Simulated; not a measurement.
# Ru8Nd4, PBE: a self-consistent calculation at fixed positions

Program: an electronic-structure code (development build), plane waves with its own PAW datasets. The cell matches entry 1537792 of the Crystallography Open Database, at 1.015 times its volume per atom.

## Input

Lengths are in Å, energies in eV and positions fractional. Keys for the starting density, mixing and convergence are left out.

```yaml
crystal:
  lattice:
    - [0.0, 3.82599034, 3.82599034]
    - [7.65198068, 0.0, 7.65198068]
    - [3.82599034, 3.82599034, 0.0]
  atoms:
    - { symbol: Ru, position: [0.625, 0.3125, 0.625], spin: 2.0 }
    - { symbol: Ru, position: [0.625, 0.8125, 0.625], spin: 2.0 }
    - { symbol: Ru, position: [0.125, 0.3125, 0.625], spin: 2.0 }
    - { symbol: Ru, position: [0.125, 0.8125, 0.625], spin: 2.0 }
    - { symbol: Ru, position: [0.625, 0.3125, 0.125], spin: 2.0 }
    - { symbol: Ru, position: [0.625, 0.8125, 0.125], spin: 2.0 }
    - { symbol: Ru, position: [0.625, 0.0625, 0.625], spin: 2.0 }
    - { symbol: Ru, position: [0.625, 0.5625, 0.625], spin: 2.0 }
    - { symbol: Nd, position: [0.0, 0.0, 0.0], spin: 3.0 }
    - { symbol: Nd, position: [0.0, 0.5, 0.0], spin: 3.0 }
    - { symbol: Nd, position: [0.25, 0.125, 0.25], spin: 3.0 }
    - { symbol: Nd, position: [0.25, 0.625, 0.25], spin: 3.0 }
  symmetry: { detect: false, time_reversal: true }
kpoints:
  mp_grid: { grid: [4, 2, 4], shift: [0.0, 0.0, 0.0] }
magnetization:
  spin_polarized: true
scf:
  occupations: { method: fermi_dirac }
  lower_state_search: "off"
hamiltonian:
  pseudopotentials: { kind: paw }
  xc: pbe
basis:
  ecutwfc: 420
```

## Result

- Free energy: -76355.1792 eV per cell, -6362.9316 eV per atom (its zero depends on the PAW datasets)
- Energy extrapolated to zero smearing: -76354.7390 eV per cell
- Valence electrons: 184
- k-points at the start of the run: 20
- Spin: collinear
- Total spin moment of the cell: about 10.1 μB

Electrons near each atom are the smooth valence density's integral over a sphere (radii in Å: Ru 1.40, Nd 1.40). The spheres may overlap, only waves up to 11 Å⁻¹ are summed, and the values aren't ionic charges. The spin moments are the program's own, from other spheres that don't overlap.

| Atom | Electrons | Spin moment, μB |
|---|---|---|
| Ru 1 | 15.17 | -0.36 |
| Ru 2 | 15.17 | -0.36 |
| Ru 3 | 15.17 | -0.36 |
| Ru 4 | 15.17 | -0.36 |
| Ru 5 | 15.17 | -0.38 |
| Ru 6 | 15.17 | -0.38 |
| Ru 7 | 15.17 | -0.39 |
| Ru 8 | 15.17 | -0.39 |
| Nd 9 | 11.67 | 3.13 |
| Nd 10 | 11.67 | 3.13 |
| Nd 11 | 11.67 | 3.13 |
| Nd 12 | 11.67 | 3.13 |

Long-wave Fourier components of the smooth valence density, as its integral over the cell times exp(-iG·r), in electrons:

| h k l | d, Å | Re | Im |
|---|---|---|---|
| 1 2 1 | 4.418 | -16.3 | -16.3 |
| 0 2 0 | 4.418 | -16.3 | 16.3 |
| 1 0 0 | 4.418 | -16.3 | 16.3 |
| 0 0 1 | 4.418 | -16.3 | 16.3 |
| 1 2 2 | 2.705 | 22.4 | 0.00 |
| 1 4 1 | 2.705 | 22.4 | 0.00 |
| 1 -2 0 | 2.705 | 22.4 | 0.00 |
| 2 2 1 | 2.705 | 22.4 | 0.00 |
| 0 2 -1 | 2.705 | 22.4 | 0.00 |
| 1 0 -1 | 2.705 | 22.4 | 0.00 |
| 0 2 2 | 2.307 | 29.0 | 29.0 |
| 0 4 1 | 2.307 | 29.0 | 29.0 |
| 1 0 2 | 2.307 | 29.0 | 29.0 |
| 1 4 2 | 2.307 | 29.0 | -29.0 |

This state isn't known to be the ground state. An open f shell has many self-consistent states, and a run often ends in a higher one.
